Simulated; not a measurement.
# Ge3Ta, a composed functional: a self-consistent calculation at fixed positions

Program: an electronic-structure code (development build), plane waves with its own PAW datasets. The cell is a known structure type with other elements put in, at an estimated volume. It was generated, and needn't be a real material.

## Input

Lengths are in Å, energies in eV and positions fractional. Keys for the starting density, mixing and convergence are left out.

```yaml
crystal:
  lattice:
    - [0.0, 3.849091, 0.0]
    - [3.849091, 0.0, 0.0]
    - [1.924546, 1.924546, -4.539693]
  atoms:
    - { symbol: Ge, position: [0.5, 0.5, 0.0] }
    - { symbol: Ta, position: [0.0, 0.0, 0.0] }
    - { symbol: Ge, position: [0.75, 0.25, 0.5] }
    - { symbol: Ge, position: [0.25, 0.75, 0.5] }
kpoints:
  mp_grid: { grid: [3, 3, 3], shift: [0, 0, 0] }
magnetization:
  spin_polarized: false
scf:
  occupations: { method: fermi_dirac }
hamiltonian:
  pseudopotentials: { kind: paw }
  xc: { exchange: pbe, correlation: pbe, exx: { coeff: 0.287 } }
basis:
  ecutwfc: 420
```

## Result

The hybrid ran on the mesh above. Its free energy and density were then corrected to a 5×5×4 mesh, by adding the change that a PBE run showed between the two meshes.

- Free energy: -22816.6720 eV per cell, -5704.1680 eV per atom (its zero depends on the PAW datasets)
- Valence electrons: 55
- k-points at the start of the run: 6
- Spin: not polarised

Electrons near each atom are the smooth valence density's integral over a sphere (radii in Å: Ge 1.40, Ta 1.40). The spheres may overlap, only waves up to 11 Å⁻¹ are summed, and the values aren't ionic charges.

| Atom | Electrons |
|---|---|
| Ge 1 | 13.16 |
| Ta 2 | 11.13 |
| Ge 3 | 13.02 |
| Ge 4 | 13.02 |

Long-wave Fourier components of the smooth valence density, as its integral over the cell times exp(-iG·r), in electrons:

| h k l | d, Å | Re | Im |
|---|---|---|---|
| 0 0 1 | 4.540 | -2.23 | 0.00 |
| 0 1 1 | 3.544 | -2.80 | 0.00 |
| 0 1 0 | 3.544 | -2.81 | 0.00 |
| 1 0 0 | 3.544 | -2.81 | 0.00 |
| 1 0 1 | 3.544 | -2.80 | 0.00 |
| 1 1 1 | 2.722 | -3.45 | 0.00 |
| 1 -1 0 | 2.722 | -3.45 | 0.00 |
| 0 1 2 | 2.379 | -3.77 | 0.00 |
| 0 1 -1 | 2.379 | -3.78 | 0.00 |
| 1 0 2 | 2.379 | -3.77 | 0.00 |
| 1 0 -1 | 2.379 | -3.78 | 0.00 |
| 1 1 0 | 2.334 | 29.1 | 0.00 |
| 1 1 2 | 2.334 | 29.1 | 0.00 |
| 1 -1 1 | 2.334 | 29.1 | 0.00 |

This state isn't known to be the ground state.
